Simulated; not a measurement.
# Li2ZrSbAs6, r2SCAN: a self-consistent calculation at fixed positions

Program: an electronic-structure code (development build), plane waves with its own PAW datasets. The cell is a known structure type with other elements put in, at an estimated volume. It was generated, and needn't be a real material.

## Input

Lengths are in Å, energies in eV and positions fractional. Keys for the starting density, mixing and convergence are left out.

```yaml
crystal:
  lattice:
    - [6.157324, 0.0, 0.0]
    - [-3.078662, 5.332406, 0.0]
    - [-3.078662, 1.777469, 5.495006]
  atoms:
    - { symbol: Li, position: [0.29, 0.71, 0.87] }
    - { symbol: Li, position: [0.76, 0.24, 0.28] }
    - { symbol: Zr, position: [0.993, 0.007, 0.979] }
    - { symbol: Sb, position: [0.5, 0.5, 0.5] }
    - { symbol: As, position: [0.126, 0.278, 0.231] }
    - { symbol: As, position: [0.722, 0.617, 0.231] }
    - { symbol: As, position: [0.383, 0.874, 0.231] }
    - { symbol: As, position: [0.228, 0.386, 0.728] }
    - { symbol: As, position: [0.614, 0.114, 0.728] }
    - { symbol: As, position: [0.886, 0.772, 0.728] }
kpoints:
  mp_grid: { grid: [4, 4, 4], shift: [0.0, 0.0, 0.0] }
magnetization:
  spin_polarized: false
scf:
  occupations: { method: fermi_dirac, width: 0.0232 }
  lower_state_search: "off"
hamiltonian:
  pseudopotentials: { kind: paw }
  xc: r2scan
basis:
  ecutwfc: 500
```

## Result

- Free energy: -40284.2799 eV per cell, -4028.4280 eV per atom (its zero depends on the PAW datasets)
- Energy extrapolated to zero smearing: -40284.2710 eV per cell
- Valence electrons: 123
- k-points at the start of the run: 14
- Spin: not polarised

Electrons near each atom are the smooth valence density's integral over a sphere (radii in Å: Li 1.40, Zr 1.40, Sb 1.40, As 1.40). The spheres may overlap, only waves up to 11 Å⁻¹ are summed, and the values aren't ionic charges.

| Atom | Electrons |
|---|---|
| Li 1 | 3.20 |
| Li 2 | 3.20 |
| Zr 3 | 10.89 |
| Sb 4 | 13.94 |
| As 5 | 14.31 |
| As 6 | 14.31 |
| As 7 | 14.31 |
| As 8 | 14.35 |
| As 9 | 14.35 |
| As 10 | 14.35 |

Long-wave Fourier components of the smooth valence density, as its integral over the cell times exp(-iG·r), in electrons:

| h k l | d, Å | Re | Im |
|---|---|---|---|
| 0 0 1 | 5.495 | -2.49 | 0.54 |
| 0 1 0 | 5.074 | -4.28 | 0.51 |
| 1 0 0 | 5.074 | -4.28 | -0.51 |
| 1 -1 -1 | 5.074 | -4.28 | 0.51 |
| 1 0 -1 | 4.477 | 23.8 | -7.55 |
| 1 -1 0 | 4.477 | 23.8 | 7.55 |
| 0 1 1 | 4.477 | 23.8 | 7.55 |
| 0 1 -1 | 3.261 | 10.8 | -1.82 |
| 1 0 1 | 3.261 | 10.8 | 1.82 |
| 1 -1 -2 | 3.261 | 10.8 | -1.82 |
| 1 -2 -1 | 3.079 | -10.1 | 0.74 |
| 2 -1 -1 | 3.079 | -10.1 | -0.74 |
| 1 1 0 | 3.079 | -10.1 | 0.74 |
| 0 1 2 | 2.804 | -3.38 | 1.81 |

This state isn't known to be the ground state.
